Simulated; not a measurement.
# HYb3, BLYP +U: a self-consistent calculation at fixed positions

Program: an electronic-structure code (development build), plane waves with its own PAW datasets. The cell is a known structure type with other elements put in, then strained and with its atoms displaced. It was generated, and needn't be a real material.

## Input

Lengths are in Å, energies in eV and positions fractional. Keys for the starting density, mixing and convergence are left out.

```yaml
crystal:
  lattice:
    - [4.217038, 0.134355, 0.084333]
    - [0.134355, 4.233801, 0.032751]
    - [0.084333, 0.032751, 4.123646]
  atoms:
    - { symbol: H, position: [0.989475, 0.004941, 0.000474] }
    - { symbol: Yb, position: [0.000187, 0.499405, 0.511061] }
    - { symbol: Yb, position: [0.506492, 0.008044, 0.500688] }
    - { symbol: Yb, position: [0.48917, 0.50821, 0.013441] }
kpoints:
  mp_grid: { grid: [4, 4, 5], shift: [0.5, 0.5, 0.5] }
magnetization:
  spin_polarized: false
scf:
  occupations: { method: gaussian, width: 0.0665 }
hamiltonian:
  pseudopotentials: { kind: paw }
  xc: blyp
  hubbard:
    projectors: all-electron-ortho-atomic
    sites: [{ species: Yb, l: f, u_eff: 6.66 }]
basis:
  ecutwfc: 420
```

## Result

- Free energy: -41465.2068 eV per cell, -10366.3017 eV per atom (its zero depends on the PAW datasets)
- Energy extrapolated to zero smearing: -41465.2038 eV per cell
- Valence electrons: 73
- k-points at the start of the run: 40
- Spin: not polarised

Electrons near each atom are the smooth valence density's integral over a sphere (radii in Å: H 0.66, Yb 1.40). The spheres may overlap, only waves up to 11 Å⁻¹ are summed, and the values aren't ionic charges.

| Atom | Electrons |
|---|---|
| H 1 | 0.55 |
| Yb 2 | 22.52 |
| Yb 3 | 22.51 |
| Yb 4 | 22.53 |

Eigenvalues of the Hubbard occupation matrices (for one spin):

- Yb 2 4f: 0.99 0.99 0.99 0.99 0.99 1.00 1.00
- Yb 3 4f: 0.99 0.99 0.99 0.99 0.99 1.00 1.00
- Yb 4 4f: 0.99 0.99 0.99 0.99 0.99 1.00 1.00

Long-wave Fourier components of the smooth valence density, as its integral over the cell times exp(-iG·r), in electrons:

| h k l | d, Å | Re | Im |
|---|---|---|---|
| 0 1 0 | 4.227 | -18.7 | -0.08 |
| 1 0 0 | 4.208 | -18.6 | -0.50 |
| 0 0 1 | 4.121 | -18.5 | -0.20 |
| 1 1 0 | 3.081 | -16.0 | 1.79 |
| 1 0 1 | 3.005 | -15.8 | 0.74 |
| 0 1 1 | 2.971 | -15.5 | 2.02 |
| 0 1 -1 | 2.931 | -15.5 | 1.39 |
| 1 -1 0 | 2.893 | -15.5 | 1.92 |
| 1 0 -1 | 2.888 | -15.1 | -4.08 |
| 1 1 1 | 2.515 | 44.4 | -3.35 |
| 1 1 -1 | 2.423 | 43.1 | 1.24 |
| 1 -1 1 | 2.388 | 42.8 | -0.42 |
| 1 -1 -1 | 2.348 | 41.9 | 3.97 |
| 0 2 0 | 2.114 | 38.3 | -2.52 |

This state isn't known to be the ground state.
